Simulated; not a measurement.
# Ca4Cd2As4, PBE: a self-consistent calculation at fixed positions

Program: an electronic-structure code (development build), plane waves with its own PAW datasets. The cell matches entry 4326002 of the Crystallography Open Database, at 1.041 times its volume per atom. It carries a charge of +1 e.

## Input

Lengths are in Å, energies in eV and positions fractional. Keys for the starting density, mixing and convergence are left out.

```yaml
crystal:
  lattice:
    - [4.373893, 0.0, 0.0]
    - [2.186947, -8.363273, 0.0]
    - [0.0, 0.0, -7.237094]
  atoms:
    - { symbol: Ca, position: [0.30024, 0.39952, 0.4339], spin: 0.1 }
    - { symbol: Ca, position: [0.69976, 0.60048, 0.9339], spin: 0.1 }
    - { symbol: Ca, position: [0.46813, 0.06374, 0.77097], spin: 0.1 }
    - { symbol: Ca, position: [0.53187, 0.93626, 0.27097], spin: 0.1 }
    - { symbol: Cd, position: [0.09918, 0.80164, 0.60716], spin: 0.1 }
    - { symbol: Cd, position: [0.90082, 0.19836, 0.10716], spin: 0.1 }
    - { symbol: As, position: [0.06407, 0.87186, 0.98353], spin: 0.1 }
    - { symbol: As, position: [0.93593, 0.12814, 0.48353], spin: 0.1 }
    - { symbol: As, position: [0.32003, 0.35994, 0.99999], spin: 0.1 }
    - { symbol: As, position: [0.67997, 0.64006, 0.49999], spin: 0.1 }
kpoints:
  mp_grid: { grid: [4, 2, 3], shift: [0.5, 0.0, 0.0] }
magnetization:
  spin_polarized: true
scf:
  occupations: { method: fermi_dirac, width: 0.0322 }
hamiltonian:
  pseudopotentials: { kind: paw }
  xc: pbe
basis:
  ecutwfc: 420
total_charge: 1.0
```

## Result

- Free energy: -43218.3164 eV per cell, -4321.8316 eV per atom (its zero depends on the PAW datasets)
- Energy extrapolated to zero smearing: -43218.3112 eV per cell
- Valence electrons: 139
- k-points at the start of the run: 8
- Spin: collinear, with every site's spin moment under 0.01 μB

Electrons near each atom are the smooth valence density's integral over a sphere (radii in Å: Ca 1.40, Cd 1.40, As 1.40). The spheres may overlap, only waves up to 11 Å⁻¹ are summed, and the values aren't ionic charges.

| Atom | Electrons |
|---|---|
| Ca 1 | 8.33 |
| Ca 2 | 8.33 |
| Ca 3 | 8.41 |
| Ca 4 | 8.41 |
| Cd 5 | 18.75 |
| Cd 6 | 18.75 |
| As 7 | 13.99 |
| As 8 | 13.99 |
| As 9 | 14.02 |
| As 10 | 14.02 |

Long-wave Fourier components of the smooth valence density, as the integral over the cell of the density times exp(-iG·r), in electrons:

| h k l | d, Å | Re | Im |
|---|---|---|---|
| 0 1 0 | 8.363 | 15.7 | 0.00 |
| 0 1 1 | 5.473 | -20.2 | -19.5 |
| 0 1 -1 | 5.473 | 20.2 | -19.5 |
| 1 0 0 | 4.232 | 19.9 | 0.00 |
| 1 1 0 | 4.232 | 19.9 | 0.00 |
| 0 2 0 | 4.182 | -17.0 | 0.00 |
| 1 0 1 | 3.653 | 9.42 | -4.79 |
| 1 0 -1 | 3.653 | -9.42 | -4.79 |
| 1 1 1 | 3.653 | -9.42 | 4.79 |
| 1 1 -1 | 3.653 | 9.42 | 4.79 |
| 0 2 1 | 3.621 | 0.44 | 18.1 |
| 0 2 -1 | 3.621 | -0.44 | 18.1 |
| 0 0 2 | 3.619 | 47.5 | -11.8 |
| 1 2 0 | 3.441 | 20.3 | 0.00 |

This state isn't known to be the ground state.
